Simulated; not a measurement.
# SbGaLi2Co2F8, r2SCAN: a self-consistent calculation at fixed positions

Program: an electronic-structure code (development build), plane waves with its own PAW datasets. The cell is a stack of two films. It was generated, and needn't be a real material.

## Input

Lengths are in Å, energies in eV and positions fractional. Keys for the starting density, mixing and convergence are left out.

```yaml
crystal:
  lattice:
    - [5.001387, 0.032714, 0.048249]
    - [-2.19586, 4.429082, -0.054182]
    - [0.089373, -0.06872, 9.291861]
  atoms:
    - { symbol: Sb, position: [0.186226, 0.814655, 0.172785] }
    - { symbol: Ga, position: [0.844447, 0.14245, 0.097384] }
    - { symbol: Li, position: [0.192027, 0.350777, 0.896298] }
    - { symbol: Li, position: [0.681239, 0.341678, 0.570487] }
    - { symbol: Co, position: [0.188916, 0.853601, 0.560102] }
    - { symbol: Co, position: [0.693766, 0.854241, 0.900791] }
    - { symbol: F, position: [0.860331, 0.702318, 0.422386] }
    - { symbol: F, position: [0.017365, 0.98615, 0.763085] }
    - { symbol: F, position: [0.529376, 0.99842, 0.70261] }
    - { symbol: F, position: [0.353194, 0.708714, 0.370139] }
    - { symbol: F, position: [0.820631, 0.170284, 0.351044] }
    - { symbol: F, position: [0.078095, 0.530659, 0.695571] }
    - { symbol: F, position: [0.575257, 0.528786, 0.779715] }
    - { symbol: F, position: [0.312754, 0.169358, 0.443649] }
kpoints:
  mp_grid: { grid: [4, 4, 2], shift: [0.5, 0.0, 0.0] }
magnetization:
  spin_polarized: false
scf:
  occupations: { method: gaussian, width: 0.1143 }
  lower_state_search: "off"
hamiltonian:
  pseudopotentials: { kind: paw }
  xc: r2scan
basis:
  ecutwfc: 500
```

## Result

- Free energy: -27436.8541 eV per cell, -1959.7753 eV per atom (its zero depends on the PAW datasets)
- Energy extrapolated to zero smearing: -27436.8185 eV per cell
- Valence electrons: 124
- k-points at the start of the run: 16
- Spin: not polarised

Electrons near each atom are the smooth valence density's integral over a sphere (radii in Å: Sb 1.40, Ga 1.40, Li 1.40, Co 1.39, F 0.96). The spheres may overlap, only waves up to 11 Å⁻¹ are summed, and the values aren't ionic charges.

| Atom | Electrons |
|---|---|
| Sb 1 | 12.74 |
| Ga 2 | 11.90 |
| Li 3 | 2.93 |
| Li 4 | 3.03 |
| Co 5 | 16.82 |
| Co 6 | 16.76 |
| F 7 | 6.65 |
| F 8 | 6.68 |
| F 9 | 6.68 |
| F 10 | 6.62 |
| F 11 | 6.58 |
| F 12 | 6.70 |
| F 13 | 6.71 |
| F 14 | 6.72 |

Long-wave Fourier components of the smooth valence density, as its integral over the cell times exp(-iG·r), in electrons:

| h k l | d, Å | Re | Im |
|---|---|---|---|
| 0 0 1 | 9.290 | -9.54 | 9.51 |
| 0 0 2 | 4.645 | -1.88 | 2.46 |
| 1 0 0 | 4.495 | 11.2 | -1.04 |
| 0 1 0 | 4.443 | 28.8 | 25.0 |
| 1 -1 0 | 4.216 | -10.5 | 2.08 |
| 1 0 1 | 4.064 | -7.10 | 15.9 |
| 0 1 -1 | 4.032 | 11.0 | -2.28 |
| 1 0 -1 | 4.029 | 4.04 | 32.3 |
| 0 1 1 | 3.985 | -2.38 | -5.71 |
| 1 -1 1 | 3.874 | 11.6 | 42.4 |
| 1 -1 -1 | 3.804 | 12.3 | 16.0 |
| 1 0 2 | 3.248 | -17.7 | -14.5 |
| 0 1 -2 | 3.235 | 10.8 | 5.94 |
| 1 0 -2 | 3.213 | 20.2 | 14.7 |

This state isn't known to be the ground state.
